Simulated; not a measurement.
# Ge2Al2Sr3, a composed functional: a self-consistent calculation at fixed positions

Program: an electronic-structure code (development build), plane waves with its own PAW datasets. The cell is a known structure type with other elements put in, at an estimated volume. It was generated, and needn't be a real material.

## Input

Lengths are in Å, energies in eV and positions fractional. Keys for the starting density, mixing and convergence are left out.

```yaml
crystal:
  lattice:
    - [0.0, 0.0, 4.846024]
    - [4.376516, 0.0, 0.0]
    - [2.188258, 9.701359, -2.423012]
  atoms:
    - { symbol: Ge, position: [0.3584, 0.6416, 0.7168] }
    - { symbol: Ge, position: [0.6416, 0.3584, 0.2832] }
    - { symbol: Al, position: [0.4351, 0.0649, 0.8702] }
    - { symbol: Al, position: [0.5649, 0.9351, 0.1298] }
    - { symbol: Sr, position: [0.0, 0.5, 0.0] }
    - { symbol: Sr, position: [0.1832, 0.8168, 0.3664] }
    - { symbol: Sr, position: [0.8168, 0.1832, 0.6336] }
kpoints:
  mp_grid: { grid: [2, 3, 1], shift: [0, 0, 0] }
magnetization:
  spin_polarized: false
scf:
  occupations: { method: fermi_dirac }
hamiltonian:
  pseudopotentials: { kind: paw }
  xc:
    exchange: hjs_pbesol
    correlation: pbesol
    exx: { coeff: 0.318, omega: 0.185 }
basis:
  ecutwfc: 420
```

## Result

The hybrid ran on the mesh above. Its free energy and density were then corrected to a 4×4×2 mesh, by adding the change that a PBEsol run showed between the two meshes.

- Free energy: -20144.8079 eV per cell, -2877.8297 eV per atom (its zero depends on the PAW datasets)
- Valence electrons: 64
- k-points at the start of the run: 4
- Spin: not polarised

Electrons near each atom are the smooth valence density's integral over a sphere (radii in Å: Ge 1.40, Al 1.40, Sr 1.40). The spheres may overlap, only waves up to 11 Å⁻¹ are summed, and the values aren't ionic charges.

| Atom | Electrons |
|---|---|
| Ge 1 | 12.89 |
| Ge 2 | 12.89 |
| Al 3 | 2.06 |
| Al 4 | 2.06 |
| Sr 5 | 8.01 |
| Sr 6 | 8.01 |
| Sr 7 | 8.01 |

Long-wave Fourier components of the smooth valence density, as its integral over the cell times exp(-iG·r), in electrons:

| h k l | d, Å | Re | Im |
|---|---|---|---|
| 0 0 1 | 9.701 | -4.98 | 0.00 |
| 0 0 2 | 4.851 | -16.7 | 0.00 |
| 1 0 0 | 4.702 | -5.34 | 0.00 |
| 1 0 -1 | 4.702 | -5.33 | 0.00 |
| 0 1 0 | 4.269 | -13.2 | 0.00 |
| 0 1 1 | 4.269 | -13.2 | 0.00 |
| 1 0 1 | 3.878 | 13.6 | 0.00 |
| 1 0 -2 | 3.878 | 13.6 | 0.00 |
| 0 1 2 | 3.625 | 3.82 | 0.00 |
| 0 1 -1 | 3.625 | 3.81 | 0.00 |
| 1 1 0 | 3.248 | 24.0 | 0.00 |
| 1 -1 -1 | 3.248 | 24.0 | 0.00 |
| 0 0 3 | 3.234 | 24.3 | 0.00 |
| 1 1 1 | 3.080 | -16.0 | 0.00 |

This state isn't known to be the ground state.
